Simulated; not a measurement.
# Au6Cd2, PBE: a self-consistent calculation at fixed positions

Program: an electronic-structure code (development build), plane waves with its own PAW datasets. The cell is strained, with displaced atoms. It was generated, and needn't be a real material.

## Input

Lengths are in Å, energies in eV and positions fractional. Keys for the starting density, mixing and convergence are left out.

```yaml
crystal:
  lattice:
    - [8.262173, 0.042722, -0.002386]
    - [0.021361, 4.123579, -0.008477]
    - [-0.001199, -0.008523, 4.172349]
  atoms:
    - { symbol: Au, position: [0.02235, 0.509745, 0.495904] }
    - { symbol: Au, position: [0.5073, 0.450583, 0.486934] }
    - { symbol: Au, position: [0.253262, 0.015273, 0.561205] }
    - { symbol: Au, position: [0.739611, 0.076186, 0.635451] }
    - { symbol: Cd, position: [0.978278, 0.93605, 0.067794] }
    - { symbol: Cd, position: [0.496235, 0.996774, 0.919942] }
    - { symbol: Au, position: [0.252756, 0.525366, 0.023282] }
    - { symbol: Au, position: [0.677763, 0.553827, 0.02469] }
kpoints:
  mp_grid: { grid: [2, 5, 4], shift: [0.5, 0.0, 0.0] }
magnetization:
  spin_polarized: false
scf:
  occupations: { method: fermi_dirac }
  lower_state_search: "off"
hamiltonian:
  pseudopotentials: { kind: paw }
  xc: pbe
basis:
  ecutwfc: 420
```

## Result

- Free energy: -95401.8206 eV per cell, -11925.2276 eV per atom (its zero depends on the PAW datasets)
- Energy extrapolated to zero smearing: -95401.7756 eV per cell
- Valence electrons: 154
- k-points at the start of the run: 20
- Spin: not polarised

Electrons near each atom are the smooth valence density's integral over a sphere (radii in Å: Au 1.40, Cd 1.40). The spheres may overlap, only waves up to 11 Å⁻¹ are summed, and the values aren't ionic charges.

| Atom | Electrons |
|---|---|
| Au 1 | 17.88 |
| Au 2 | 18.18 |
| Au 3 | 17.94 |
| Au 4 | 18.12 |
| Cd 5 | 18.83 |
| Cd 6 | 19.38 |
| Au 7 | 17.88 |
| Au 8 | 18.21 |

Long-wave Fourier components of the smooth valence density, as its integral over the cell times exp(-iG·r), in electrons:

| h k l | d, Å | Re | Im |
|---|---|---|---|
| 1 0 0 | 8.262 | -9.90 | -1.38 |
| 0 0 1 | 4.172 | 5.10 | 11.6 |
| 2 0 0 | 4.131 | 7.25 | -12.6 |
| 0 1 0 | 4.123 | 1.53 | 2.08 |
| 1 0 -1 | 3.725 | -0.64 | 17.8 |
| 1 0 1 | 3.724 | -9.08 | -7.45 |
| 1 1 0 | 3.705 | 5.52 | 12.3 |
| 1 -1 0 | 3.674 | 0.38 | -5.70 |
| 0 1 -1 | 2.939 | -1.18 | -0.04 |
| 2 0 -1 | 2.936 | -0.05 | 10.3 |
| 2 0 1 | 2.935 | 1.17 | -10.3 |
| 2 1 0 | 2.934 | 0.29 | 20.0 |
| 0 1 1 | 2.927 | 12.8 | 35.6 |
| 2 -1 0 | 2.903 | -1.18 | 10.6 |

This state isn't known to be the ground state.
